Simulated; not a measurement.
# Ce2Nd2I8, r2SCAN +U: a self-consistent calculation at fixed positions

Program: an electronic-structure code (development build), plane waves with its own PAW datasets. The cell is strained, with displaced atoms. It was generated, and needn't be a real material.

## Input

Lengths are in Å, energies in eV and positions fractional. Keys for the starting density, mixing and convergence are left out.

```yaml
crystal:
  lattice:
    - [-1.968149, -0.143288, 8.282345]
    - [6.993679, 0.069307, -0.304255]
    - [2.582381, 7.192298, 3.87803]
  atoms:
    - { symbol: Ce, position: [0.500777, 0.747732, 0.982495] }
    - { symbol: Ce, position: [0.466919, 0.228127, 0.015534] }
    - { symbol: Nd, position: [0.118472, 0.846358, 0.756477] }
    - { symbol: Nd, position: [0.855197, 0.076876, 0.278851] }
    - { symbol: I, position: [0.784087, 0.676401, 0.659636] }
    - { symbol: I, position: [0.547054, 0.154662, 0.658053] }
    - { symbol: I, position: [0.198633, 0.317764, 0.378608] }
    - { symbol: I, position: [0.438443, 0.835485, 0.386759] }
    - { symbol: I, position: [0.731312, 0.518524, 0.119739] }
    - { symbol: I, position: [0.131591, 0.84762, 0.132565] }
    - { symbol: I, position: [0.287171, 0.519923, 0.862636] }
    - { symbol: I, position: [0.873338, 0.12767, 0.879421] }
kpoints:
  mp_grid: { grid: [3, 3, 3], shift: [0.5, 0.5, 0.5] }
magnetization:
  spin_polarized: false
scf:
  occupations: { method: fermi_dirac }
hamiltonian:
  pseudopotentials: { kind: paw }
  xc: r2scan
  hubbard:
    projectors: all-electron-ortho-atomic
    sites: [{ species: I, l: p, u_eff: 5.39 }]
basis:
  ecutwfc: 500
```

## Result

- Free energy: -88090.9461 eV per cell, -7340.9122 eV per atom (its zero depends on the PAW datasets)
- Energy extrapolated to zero smearing: -88090.3104 eV per cell
- Valence electrons: 188
- k-points at the start of the run: 14
- Spin: not polarised

Electrons near each atom are the smooth valence density's integral over a sphere (radii in Å: Ce 1.40, Nd 1.40, I 1.40). The spheres may overlap, only waves up to 11 Å⁻¹ are summed, and the values aren't ionic charges.

| Atom | Electrons |
|---|---|
| Ce 1 | 9.42 |
| Ce 2 | 9.37 |
| Nd 3 | 11.47 |
| Nd 4 | 11.44 |
| I 5 | 15.30 |
| I 6 | 15.30 |
| I 7 | 15.25 |
| I 8 | 15.29 |
| I 9 | 15.32 |
| I 10 | 15.35 |
| I 11 | 15.40 |
| I 12 | 15.30 |

Eigenvalues of the Hubbard occupation matrices (for one spin):

- I 5 5p: 0.88 0.91 0.92
- I 6 5p: 0.88 0.91 0.91
- I 7 5p: 0.89 0.92 0.93
- I 8 5p: 0.89 0.90 0.93
- I 9 5p: 0.88 0.90 0.93
- I 10 5p: 0.87 0.88 0.92
- I 11 5p: 0.85 0.88 0.91
- I 12 5p: 0.89 0.90 0.93

Long-wave Fourier components of the smooth valence density, as its integral over the cell times exp(-iG·r), in electrons:

| h k l | d, Å | Re | Im |
|---|---|---|---|
| 0 0 1 | 7.226 | 21.1 | 5.89 |
| 1 0 0 | 7.215 | -8.61 | -1.59 |
| 1 0 1 | 7.034 | -3.03 | -1.73 |
| 0 1 1 | 6.130 | -11.6 | 0.85 |
| 1 -1 0 | 6.077 | 1.77 | 1.07 |
| 0 1 0 | 6.077 | 9.69 | 9.31 |
| 1 -1 -1 | 4.727 | -2.47 | -3.68 |
| 1 1 1 | 4.619 | 8.84 | 2.45 |
| 1 -1 1 | 4.579 | 7.28 | -7.61 |
| 1 0 -1 | 4.207 | 13.4 | 5.66 |
| 1 0 2 | 4.099 | 12.8 | -3.58 |
| 2 0 1 | 4.093 | -7.81 | 6.56 |
| 0 1 2 | 3.939 | 8.15 | -0.07 |
| 2 -1 0 | 3.908 | 33.1 | 6.21 |

This state isn't known to be the ground state.
